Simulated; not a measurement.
# F4Ni2, r2SCAN: a self-consistent calculation at fixed positions

Program: an electronic-structure code (development build), plane waves with its own PAW datasets. The cell matches entry 2100984 of the Crystallography Open Database, at 1.042 times its volume per atom.

## Input

Lengths are in Å, energies in eV and positions fractional. Keys for the starting density, mixing and convergence are left out.

```yaml
crystal:
  lattice:
    - [4.71472405, 0.0, 0.0]
    - [0.0, 4.71472405, 0.0]
    - [0.0, 0.0, 3.12672282]
  atoms:
    - { symbol: F, position: [0.30369, 0.30369, 0.0] }
    - { symbol: F, position: [0.19631, 0.80369, 0.5] }
    - { symbol: F, position: [0.69631, 0.69631, 0.0] }
    - { symbol: F, position: [0.80369, 0.19631, 0.5] }
    - { symbol: Ni, position: [0.0, 0.0, 0.0] }
    - { symbol: Ni, position: [0.5, 0.5, 0.5] }
kpoints:
  mp_grid: { grid: [4, 4, 6], shift: [0.0, 0.0, 0.5] }
magnetization:
  spin_polarized: false
scf:
  occupations: { method: fermi_dirac }
  lower_state_search: "off"
hamiltonian:
  pseudopotentials: { kind: paw }
  xc: r2scan
basis:
  ecutwfc: 500
```

## Result

- Free energy: -14928.1534 eV per cell, -2488.0256 eV per atom (its zero depends on the PAW datasets)
- Energy extrapolated to zero smearing: -14928.0462 eV per cell
- Valence electrons: 64
- k-points at the start of the run: 18
- Spin: not polarised

Electrons near each atom are the smooth valence density's integral over a sphere (radii in Å: F 0.96, Ni 1.38). The spheres may overlap, only waves up to 11 Å⁻¹ are summed, and the values aren't ionic charges.

| Atom | Electrons |
|---|---|
| F 1 | 6.72 |
| F 2 | 6.72 |
| F 3 | 6.72 |
| F 4 | 6.72 |
| Ni 5 | 17.53 |
| Ni 6 | 17.53 |

Long-wave Fourier components of the smooth valence density, as its integral over the cell times exp(-iG·r), in electrons:

| h k l | d, Å | Re | Im |
|---|---|---|---|
| 1 1 0 | 3.334 | 30.5 | 0.00 |
| 1 -1 0 | 3.334 | 30.5 | 0.00 |
| 0 1 1 | 2.606 | 18.5 | 0.00 |
| 0 1 -1 | 2.606 | 18.5 | 0.00 |
| 1 0 1 | 2.606 | 18.5 | 0.00 |
| 1 0 -1 | 2.606 | 18.5 | 0.00 |
| 0 2 0 | 2.357 | 9.23 | 0.00 |
| 2 0 0 | 2.357 | 9.23 | 0.00 |
| 1 1 1 | 2.281 | -16.1 | 0.00 |
| 1 1 -1 | 2.281 | -16.1 | 0.00 |
| 1 -1 1 | 2.281 | 16.1 | 0.00 |
| 1 -1 -1 | 2.281 | 16.1 | 0.00 |
| 1 2 0 | 2.108 | 9.94 | 0.00 |
| 1 -2 0 | 2.108 | -9.94 | 0.00 |

This state isn't known to be the ground state.
